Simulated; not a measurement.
# Si4Pu2, r2SCAN: a self-consistent calculation at fixed positions

Program: an electronic-structure code (development build), plane waves with its own PAW datasets. The cell matches entry 1537743 of the Crystallography Open Database, at 1.042 times its volume per atom.

## Input

Lengths are in Å, energies in eV and positions fractional. Keys for the starting density, mixing and convergence are left out.

```yaml
crystal:
  lattice:
    - [-2.01084152, 2.01084152, 6.95456154]
    - [2.01084152, -2.01084152, 6.95456154]
    - [2.01084152, 2.01084152, -6.95456154]
  atoms:
    - { symbol: Si, position: [0.417, 0.417, 0.0] }
    - { symbol: Si, position: [0.167, 0.667, 0.5] }
    - { symbol: Si, position: [0.333, 0.833, 0.5] }
    - { symbol: Si, position: [0.583, 0.583, 0.0] }
    - { symbol: Pu, position: [0.0, 0.0, 0.0], spin: 5.0 }
    - { symbol: Pu, position: [0.75, 0.25, 0.5], spin: -5.0 }
kpoints:
  mp_grid: { grid: [5, 5, 6], shift: [0.5, 0.5, 0.0] }
magnetization:
  spin_polarized: true
scf:
  occupations: { method: cold, width: 0.048 }
hamiltonian:
  pseudopotentials: { kind: paw }
  xc: r2scan
basis:
  ecutwfc: 500
```

## Result

- Free energy: -32716.6305 eV per cell, -5452.7717 eV per atom (its zero depends on the PAW datasets)
- Energy extrapolated to zero smearing: -32716.6304 eV per cell
- Valence electrons: 48
- k-points at the start of the run: 76 (the crystal's symmetry wasn't imposed)
- Spin: collinear
- Total spin moment of the cell: about 0.0 μB

Electrons near each atom are the smooth valence density's integral over a sphere (radii in Å: Si 1.40, Pu 1.40). The spheres may overlap, only waves up to 11 Å⁻¹ are summed, and the values aren't ionic charges. The spin moments are the program's own, from other spheres that don't overlap.

| Atom | Electrons | Spin moment, μB |
|---|---|---|
| Si 1 | 3.74 | -0.01 |
| Si 2 | 3.74 | 0.01 |
| Si 3 | 3.74 | 0.01 |
| Si 4 | 3.74 | -0.01 |
| Pu 5 | 13.33 | 4.97 |
| Pu 6 | 13.34 | -4.98 |

Long-wave Fourier components of the smooth valence density, as the integral over the cell of the density times exp(-iG·r), in electrons:

| h k l | d, Å | Re | Im |
|---|---|---|---|
| 0 1 0 | 3.863 | 6.59 | -6.59 |
| 0 1 -1 | 3.863 | 6.59 | 6.59 |
| 1 0 0 | 3.863 | 6.59 | 6.59 |
| 1 0 -1 | 3.863 | 6.59 | -6.59 |
| 2 2 -2 | 3.477 | 14.6 | 0.00 |
| 1 2 -1 | 3.038 | 7.51 | 7.52 |
| 1 2 -2 | 3.038 | 7.51 | -7.51 |
| 2 1 -2 | 3.038 | 7.51 | 7.51 |
| 2 1 -1 | 3.038 | 7.51 | -7.50 |
| 0 2 -1 | 2.632 | 13.6 | 0.00 |
| 1 1 0 | 2.632 | 13.6 | 0.00 |
| 1 1 -2 | 2.632 | 13.6 | 0.00 |
| 2 0 -1 | 2.632 | 13.6 | 0.00 |
| 3 2 -2 | 2.288 | 5.26 | 5.24 |

A later search on this cell and these settings reached a state 2.9 meV per atom lower, so the state above isn't the ground state. An open f shell has many self-consistent states, and a run often ends in a higher one.
